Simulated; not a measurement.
# H4P2O8Cs2, a composed functional: a self-consistent calculation at fixed positions

Program: an electronic-structure code (development build), plane waves with its own PAW datasets. The cell is disordered. It was generated, and needn't be a real material.

## Input

Lengths are in Å, energies in eV and positions fractional. Keys for the starting density, mixing and convergence are left out.

```yaml
crystal:
  lattice:
    - [7.174087, 0.60967, 0.04965]
    - [0.737414, 5.927366, 1.834163]
    - [-1.675072, -4.359263, 4.701572]
  atoms:
    - { symbol: H, position: [0.971238, 0.307489, 0.227611] }
    - { symbol: H, position: [0.943823, 0.804477, 0.173414] }
    - { symbol: P, position: [0.767144, 0.066881, 0.237532] }
    - { symbol: P, position: [0.008973, 0.499555, 0.955298] }
    - { symbol: H, position: [0.248673, 0.43634, 0.272681] }
    - { symbol: H, position: [0.6882, 0.58683, 0.569383] }
    - { symbol: O, position: [0.645404, 0.902442, 0.76454] }
    - { symbol: O, position: [0.152659, 0.183198, 0.095979] }
    - { symbol: O, position: [0.734057, 0.418291, 0.30755] }
    - { symbol: O, position: [0.486568, 0.646612, 0.660822] }
    - { symbol: Cs, position: [0.036965, 0.775003, 0.611726] }
    - { symbol: Cs, position: [0.42256, 0.795989, 0.246816] }
    - { symbol: O, position: [0.375034, 0.349445, 0.482439] }
    - { symbol: O, position: [0.772006, 0.388889, 0.023845] }
    - { symbol: O, position: [0.858198, 0.272481, 0.612334] }
    - { symbol: O, position: [0.457077, 0.212597, 0.106786] }
kpoints:
  mp_grid: { grid: [3, 3, 3], shift: [0.0, 0.5, 0.5] }
magnetization:
  spin_polarized: false
scf:
  occupations: { method: fermi_dirac }
  lower_state_search: "off"
hamiltonian:
  pseudopotentials: { kind: paw }
  xc: { exchange: rpbe, correlation: lda }
basis:
  ecutwfc: 420
```

## Result

- Free energy: -17691.3636 eV per cell, -1105.7102 eV per atom (its zero depends on the PAW datasets)
- Energy extrapolated to zero smearing: -17691.1586 eV per cell
- Valence electrons: 80
- k-points at the start of the run: 14
- Spin: not polarised

Electrons near each atom are the smooth valence density's integral over a sphere (radii in Å: H 0.66, P 1.39, O 0.95, Cs 1.40). The spheres may overlap, only waves up to 11 Å⁻¹ are summed, and the values aren't ionic charges.

| Atom | Electrons |
|---|---|
| H 1 | 0.45 |
| H 2 | 0.65 |
| P 3 | 4.02 |
| P 4 | 3.94 |
| H 5 | 0.46 |
| H 6 | 0.43 |
| O 7 | 5.29 |
| O 8 | 5.35 |
| O 9 | 5.42 |
| O 10 | 5.29 |
| Cs 11 | 6.74 |
| Cs 12 | 6.73 |
| O 13 | 5.28 |
| O 14 | 5.31 |
| O 15 | 5.42 |
| O 16 | 5.26 |

Long-wave Fourier components of the smooth valence density, as its integral over the cell times exp(-iG·r), in electrons:

| h k l | d, Å | Re | Im |
|---|---|---|---|
| 1 0 0 | 6.842 | -5.40 | 8.75 |
| 0 0 1 | 5.754 | -1.07 | -6.03 |
| 0 1 0 | 5.577 | -7.19 | -8.30 |
| 0 1 -1 | 5.223 | 16.2 | -8.74 |
| 1 0 -1 | 5.051 | 6.60 | -3.89 |
| 1 1 -1 | 4.900 | -6.44 | -4.56 |
| 1 1 0 | 4.494 | 2.81 | -7.12 |
| 1 -1 0 | 4.170 | -3.79 | 0.55 |
| 1 0 1 | 3.955 | -1.46 | 3.18 |
| 1 -1 1 | 3.667 | -12.7 | -3.17 |
| 2 0 0 | 3.421 | 1.60 | 5.82 |
| 0 1 1 | 3.370 | -6.97 | -5.13 |
| 2 1 -1 | 3.345 | -12.3 | -6.26 |
| 2 0 -1 | 3.317 | -7.68 | -14.6 |

This state isn't known to be the ground state.
